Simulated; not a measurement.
# H4In4Br4, PBE with spin-orbit coupling: a self-consistent calculation at fixed positions

Program: an electronic-structure code (development build), plane waves with its own PAW datasets. The cell is a known structure type with other elements put in, at an estimated volume. It was generated, and needn't be a real material.

## Input

Lengths are in Å, energies in eV and positions fractional. Keys for the starting density, mixing and convergence are left out.

```yaml
crystal:
  lattice:
    - [6.523408, 0.0, 0.0]
    - [0.0, 6.724879, 0.0]
    - [3.091678, 0.0, 6.561501]
  atoms:
    - { symbol: H, position: [0.7758, 0.1308, 0.4414] }
    - { symbol: H, position: [0.7242, 0.6308, 0.0586] }
    - { symbol: H, position: [0.2242, 0.8692, 0.5586] }
    - { symbol: H, position: [0.2758, 0.3692, 0.9414] }
    - { symbol: In, position: [0.8575, 0.3006, 0.1181] }
    - { symbol: In, position: [0.6425, 0.8006, 0.3819] }
    - { symbol: In, position: [0.1425, 0.6994, 0.8819] }
    - { symbol: In, position: [0.3575, 0.1994, 0.6181] }
    - { symbol: Br, position: [0.767, 0.1026, 0.9163] }
    - { symbol: Br, position: [0.733, 0.6026, 0.5837] }
    - { symbol: Br, position: [0.233, 0.8974, 0.0837] }
    - { symbol: Br, position: [0.267, 0.3974, 0.4163] }
kpoints:
  mp_grid: { grid: [3, 3, 3], shift: [0.0, 0.5, 0.0] }
magnetization:
  noncollinear: true
  spin_orbit: true
scf:
  occupations: { method: fermi_dirac }
hamiltonian:
  pseudopotentials: { kind: paw_fr }
  xc: pbe
basis:
  ecutwfc: 420
```

## Result

- Free energy: -33592.4412 eV per cell, -2799.3701 eV per atom (its zero depends on the PAW datasets)
- Energy extrapolated to zero smearing: -33592.4079 eV per cell
- Valence electrons: 84
- k-points at the start of the run: 10
- Spin: spinor wavefunctions, with every site's spin moment under 0.01 μB

Electrons near each atom are the smooth valence density's integral over a sphere (radii in Å: H 0.66, In 1.40, Br 1.40). The spheres may overlap, only waves up to 11 Å⁻¹ are summed, and the values aren't ionic charges.

| Atom | Electrons |
|---|---|
| H 1 | 0.51 |
| H 2 | 0.51 |
| H 3 | 0.51 |
| H 4 | 0.51 |
| In 5 | 11.52 |
| In 6 | 11.52 |
| In 7 | 11.52 |
| In 8 | 11.52 |
| Br 9 | 6.24 |
| Br 10 | 6.24 |
| Br 11 | 6.24 |
| Br 12 | 6.24 |

Long-wave Fourier components of the smooth valence density, as its integral over the cell times exp(-iG·r), in electrons:

| h k l | d, Å | Re | Im |
|---|---|---|---|
| 1 0 1 | 5.780 | 34.6 | 0.00 |
| 0 1 1 | 4.696 | 2.10 | 0.00 |
| 0 1 -1 | 4.696 | 2.10 | 0.00 |
| 1 1 0 | 4.436 | -5.73 | 0.00 |
| 1 -1 0 | 4.436 | -5.73 | 0.00 |
| 1 1 1 | 4.384 | 13.2 | 0.00 |
| 1 -1 1 | 4.384 | -13.2 | 0.00 |
| 1 0 -1 | 3.677 | 5.20 | 0.00 |
| 0 2 0 | 3.362 | -22.9 | 0.00 |
| 0 0 2 | 3.281 | 11.5 | 0.00 |
| 1 1 -1 | 3.226 | 34.8 | 0.00 |
| 1 -1 -1 | 3.226 | -34.8 | 0.00 |
| 1 1 2 | 3.167 | -17.3 | 0.00 |
| 1 -1 2 | 3.167 | -17.3 | 0.00 |

This state isn't known to be the ground state.
